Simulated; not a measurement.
# Ni4Ta2, r2SCAN: a self-consistent calculation at fixed positions

Program: an electronic-structure code (development build), plane waves with its own PAW datasets. The cell is a crystal's, with a point defect. It was generated, and needn't be a real material.

## Input

Lengths are in Å, energies in eV and positions fractional. Keys for the starting density, mixing and convergence are left out.

```yaml
crystal:
  lattice:
    - [-1.614672, 1.624467, 4.043958]
    - [3.212986, 0.001268, -0.007032]
    - [0.002536, 6.356475, 0.057425]
  atoms:
    - { symbol: Ni, position: [0.663303, 0.371752, 0.815741] }
    - { symbol: Ta, position: [0.602451, 0.257106, 0.326368] }
    - { symbol: Ni, position: [0.317083, 0.645937, 0.659208] }
    - { symbol: Ni, position: [0.292436, 0.611666, 0.143302] }
    - { symbol: Ni, position: [0.021089, 0.974353, 0.995481] }
    - { symbol: Ta, position: [0.956158, 0.962975, 0.513542] }
kpoints:
  mp_grid: { grid: [5, 6, 3], shift: [0.0, 0.0, 0.5] }
magnetization:
  spin_polarized: false
scf:
  occupations: { method: cold, width: 0.2079 }
  lower_state_search: "off"
hamiltonian:
  pseudopotentials: { kind: paw }
  xc: r2scan
basis:
  ecutwfc: 500
```

## Result

- Free energy: -43268.9734 eV per cell, -7211.4956 eV per atom (its zero depends on the PAW datasets)
- Energy extrapolated to zero smearing: -43268.9798 eV per cell
- Valence electrons: 98
- k-points at the start of the run: 46
- Spin: not polarised

Electrons near each atom are the smooth valence density's integral over a sphere (radii in Å: Ni 1.38, Ta 1.40). The spheres may overlap, only waves up to 11 Å⁻¹ are summed, and the values aren't ionic charges.

| Atom | Electrons |
|---|---|
| Ni 1 | 17.83 |
| Ta 2 | 11.42 |
| Ni 3 | 17.99 |
| Ni 4 | 17.83 |
| Ni 5 | 17.68 |
| Ta 6 | 11.51 |

Long-wave Fourier components of the smooth valence density, as the integral over the cell of the density times exp(-iG·r), in electrons:

| h k l | d, Å | Re | Im |
|---|---|---|---|
| 0 0 1 | 5.876 | 9.04 | 8.08 |
| 1 0 1 | 4.138 | 0.40 | -5.24 |
| 1 0 0 | 4.026 | -1.62 | -10.0 |
| 1 -1 0 | 2.989 | 0.16 | 2.14 |
| 0 1 0 | 2.980 | -8.63 | 7.00 |
| 1 0 2 | 2.974 | -4.90 | -3.19 |
| 0 0 2 | 2.938 | -1.73 | -10.6 |
| 1 0 -1 | 2.852 | 14.8 | 0.94 |
| 1 -1 1 | 2.828 | 13.8 | -5.90 |
| 0 1 1 | 2.826 | 2.75 | -6.83 |
| 1 -1 -1 | 2.525 | -0.19 | -5.11 |
| 0 1 -1 | 2.516 | 0.64 | 5.07 |
| 0 1 2 | 2.260 | 51.2 | 14.3 |
| 1 -1 2 | 2.258 | 52.6 | 5.26 |

This state isn't known to be the ground state. Spin polarisation was switched off, and a magnetic state may lie much lower.
